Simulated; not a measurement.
# Ni2Be2, PBE0: a self-consistent calculation at fixed positions

Program: an electronic-structure code (development build), plane waves with its own PAW datasets. The cell is a known structure type with other elements put in, at an estimated volume. It was generated, and needn't be a real material.

## Input

Lengths are in Å, energies in eV and positions fractional. Keys for the starting density, mixing and convergence are left out.

```yaml
crystal:
  lattice:
    - [2.88400768, 0.0, 0.0]
    - [-1.44200334, 2.49762634, 0.0]
    - [0.0, 0.0, 4.52404891]
  atoms:
    - { symbol: Ni, position: [0.0, 0.0, 0.0], spin: 2.0 }
    - { symbol: Ni, position: [0.0, 0.0, 0.5], spin: 2.0 }
    - { symbol: Be, position: [0.33333, 0.66667, 0.275], spin: 0.0 }
    - { symbol: Be, position: [0.66666, 0.33333, 0.775], spin: 0.0 }
kpoints:
  mp_grid: { grid: [4, 4, 2], shift: [0, 0, 0] }
magnetization:
  spin_polarized: true
scf:
  occupations: { method: fermi_dirac }
hamiltonian:
  pseudopotentials: { kind: paw }
  xc: pbe0
basis:
  ecutwfc: 420
```

## Result

The hybrid ran on the mesh above. Its free energy and density were then corrected to a 7×7×4 mesh, by adding the change that a PBE run showed between the two meshes.

- Free energy: -11859.6546 eV per cell, -2964.9137 eV per atom (its zero depends on the PAW datasets)
- Valence electrons: 40
- k-points at the start of the run: 8
- Spin: collinear, with every site's spin moment under 0.01 μB

Electrons near each atom are the smooth valence density's integral over a sphere (radii in Å: Ni 1.38, Be 1.31). The spheres may overlap, only waves up to 11 Å⁻¹ are summed, and the values aren't ionic charges.

| Atom | Electrons |
|---|---|
| Ni 1 | 18.68 |
| Ni 2 | 18.68 |
| Be 3 | 3.37 |
| Be 4 | 3.37 |

Long-wave Fourier components of the smooth valence density, as its integral over the cell times exp(-iG·r), in electrons:

| h k l | d, Å | Re | Im |
|---|---|---|---|
| 1 0 0 | 2.498 | 24.4 | 0.00 |
| 0 1 0 | 2.498 | 24.4 | 0.00 |
| 1 -1 0 | 2.498 | 24.4 | 0.00 |
| 0 0 2 | 2.262 | 22.7 | 0.19 |
| 1 0 1 | 2.187 | -0.24 | 0.06 |
| 1 0 -1 | 2.187 | 0.24 | 0.06 |
| 0 1 1 | 2.187 | 0.24 | -0.06 |
| 0 1 -1 | 2.187 | -0.24 | -0.06 |
| 1 -1 1 | 2.187 | 0.24 | -0.06 |
| 1 -1 -1 | 2.187 | -0.24 | -0.06 |
| 1 0 2 | 1.677 | 17.7 | 0.01 |
| 1 0 -2 | 1.677 | 17.7 | -0.01 |
| 0 1 2 | 1.677 | 17.7 | 0.01 |
| 0 1 -2 | 1.677 | 17.7 | -0.01 |

This state isn't known to be the ground state.
